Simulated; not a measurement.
# Zn2B4Te8, r2SCAN: a self-consistent calculation at fixed positions

Program: an electronic-structure code (development build), plane waves with its own PAW datasets. The cell is a known structure type with other elements put in, at an estimated volume. It was generated, and needn't be a real material.

## Input

Lengths are in Å, energies in eV and positions fractional. Keys for the starting density, mixing and convergence are left out.

```yaml
crystal:
  lattice:
    - [0.0, 5.480372, 5.480372]
    - [5.480372, 0.0, 5.480372]
    - [5.480372, 5.480372, 0.0]
  atoms:
    - { symbol: Zn, position: [0.0, 0.0, 0.0] }
    - { symbol: Zn, position: [0.25, 0.25, 0.25] }
    - { symbol: B, position: [0.625, 0.625, 0.625] }
    - { symbol: B, position: [0.125, 0.625, 0.625] }
    - { symbol: B, position: [0.625, 0.625, 0.125] }
    - { symbol: B, position: [0.625, 0.125, 0.625] }
    - { symbol: Te, position: [0.3849, 0.3849, 0.3849] }
    - { symbol: Te, position: [0.4047, 0.8651, 0.8651] }
    - { symbol: Te, position: [0.3849, 0.3849, 0.8453] }
    - { symbol: Te, position: [0.8651, 0.4047, 0.8651] }
    - { symbol: Te, position: [0.8453, 0.3849, 0.3849] }
    - { symbol: Te, position: [0.8651, 0.8651, 0.8651] }
    - { symbol: Te, position: [0.3849, 0.8453, 0.3849] }
    - { symbol: Te, position: [0.8651, 0.8651, 0.4047] }
kpoints:
  mp_grid: { grid: [3, 3, 3], shift: [0.0, 0.0, 0.0] }
magnetization:
  spin_polarized: false
scf:
  occupations: { method: gaussian, width: 0.2394 }
  lower_state_search: "off"
hamiltonian:
  pseudopotentials: { kind: paw }
  xc: r2scan
basis:
  ecutwfc: 500
```

## Result

- Free energy: -63226.4586 eV per cell, -4516.1756 eV per atom (its zero depends on the PAW datasets)
- Energy extrapolated to zero smearing: -63226.3431 eV per cell
- Valence electrons: 164
- k-points at the start of the run: 4
- Spin: not polarised

Electrons near each atom are the smooth valence density's integral over a sphere (radii in Å: Zn 1.40, B 1.15, Te 1.40). The spheres may overlap, only waves up to 11 Å⁻¹ are summed, and the values aren't ionic charges.

| Atom | Electrons |
|---|---|
| Zn 1 | 11.44 |
| Zn 2 | 11.44 |
| B 3 | 2.24 |
| B 4 | 2.24 |
| B 5 | 2.24 |
| B 6 | 2.24 |
| Te 7 | 14.08 |
| Te 8 | 14.08 |
| Te 9 | 14.08 |
| Te 10 | 14.08 |
| Te 11 | 14.08 |
| Te 12 | 14.08 |
| Te 13 | 14.08 |
| Te 14 | 14.08 |

Long-wave Fourier components of the smooth valence density, as its integral over the cell times exp(-iG·r), in electrons:

| h k l | d, Å | Re | Im |
|---|---|---|---|
| 0 0 1 | 6.328 | 0.10 | -0.10 |
| 0 1 0 | 6.328 | 0.10 | -0.10 |
| 1 0 0 | 6.328 | 0.10 | -0.10 |
| 1 1 1 | 6.328 | 0.10 | 0.10 |
| 0 1 -1 | 3.875 | 20.3 | 0.00 |
| 1 0 -1 | 3.875 | 20.3 | 0.00 |
| 1 1 2 | 3.875 | 20.3 | 0.00 |
| 1 2 1 | 3.875 | 20.3 | 0.00 |
| 1 -1 0 | 3.875 | 20.3 | 0.00 |
| 2 1 1 | 3.875 | 20.3 | 0.00 |
| 0 1 2 | 3.305 | 9.13 | 9.13 |
| 0 2 1 | 3.305 | 9.13 | 9.13 |
| 1 0 2 | 3.305 | 9.13 | 9.13 |
| 1 1 -1 | 3.305 | 9.13 | -9.13 |

This state isn't known to be the ground state.
